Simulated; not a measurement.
# O3VSm, a composed functional: a self-consistent calculation at fixed positions

Program: an electronic-structure code (development build), plane waves with its own PAW datasets. The cell matches entry 4124860 of the Crystallography Open Database, at 1.020 times its volume per atom.

## Input

Lengths are in Å, energies in eV and positions fractional. Keys for the starting density, mixing and convergence are left out.

```yaml
crystal:
  lattice:
    - [3.915453, 0.0, 0.0]
    - [0.0, 3.915453, 0.0]
    - [0.0, 0.0, 3.915453]
  atoms:
    - { symbol: O, position: [0.5, 0.5, 0.0] }
    - { symbol: O, position: [0.0, 0.5, 0.5] }
    - { symbol: O, position: [0.5, 0.0, 0.5] }
    - { symbol: V, position: [0.5, 0.5, 0.5], spin: 2.0 }
    - { symbol: Sm, position: [0.0, 0.0, 0.0], spin: -5.0 }
kpoints:
  mp_grid: { grid: [5, 5, 5], shift: [0, 0, 0] }
magnetization:
  spin_polarized: true
scf:
  occupations: { method: methfessel_paxton, width: 0.0478 }
hamiltonian:
  pseudopotentials: { kind: paw }
  xc: { preset: r2scan0, exx: 0.271 }
basis:
  ecutwfc: 500
```

## Result

- Free energy: -12883.1076 eV per cell, -2576.6215 eV per atom (its zero depends on the PAW datasets)
- Energy extrapolated to zero smearing: -12883.1076 eV per cell
- Valence electrons: 47
- k-points at the start of the run: 10
- Spin: collinear
- Total spin moment of the cell: about -3.0 μB

Electrons near each atom are the smooth valence density's integral over a sphere (radii in Å: O 0.95, V 1.40, Sm 1.40). The spheres may overlap, only waves up to 11 Å⁻¹ are summed, and the values aren't ionic charges. The spin moments are the program's own, from other spheres that don't overlap.

| Atom | Electrons | Spin moment, μB |
|---|---|---|
| O 1 | 5.80 | 0.06 |
| O 2 | 5.80 | 0.07 |
| O 3 | 5.80 | 0.04 |
| V 4 | 13.24 | 1.51 |
| Sm 5 | 13.25 | -5.00 |

Long-wave Fourier components of the smooth valence density, as the integral over the cell of the density times exp(-iG·r), in electrons:

| h k l | d, Å | Re | Im |
|---|---|---|---|
| 0 0 1 | 3.916 | -4.33 | 0.00 |
| 0 1 0 | 3.916 | -4.39 | 0.00 |
| 1 0 0 | 3.916 | -4.32 | 0.00 |
| 0 1 1 | 2.769 | 11.3 | 0.00 |
| 0 1 -1 | 2.769 | 11.3 | 0.00 |
| 1 0 1 | 2.769 | 11.2 | 0.00 |
| 1 0 -1 | 2.769 | 11.4 | 0.00 |
| 1 1 0 | 2.769 | 11.3 | 0.00 |
| 1 -1 0 | 2.769 | 11.3 | 0.00 |
| 1 1 1 | 2.261 | 10.4 | 0.00 |
| 1 1 -1 | 2.261 | 10.3 | 0.00 |
| 1 -1 1 | 2.261 | 10.4 | 0.00 |
| 1 -1 -1 | 2.261 | 10.3 | 0.00 |
| 0 0 2 | 1.958 | 19.2 | 0.00 |

A later search on this cell and these settings reached a lower state, so the state above isn't the ground state. A hybrid can settle in a wrong state on a partly filled d or f shell, so these values are doubtful.
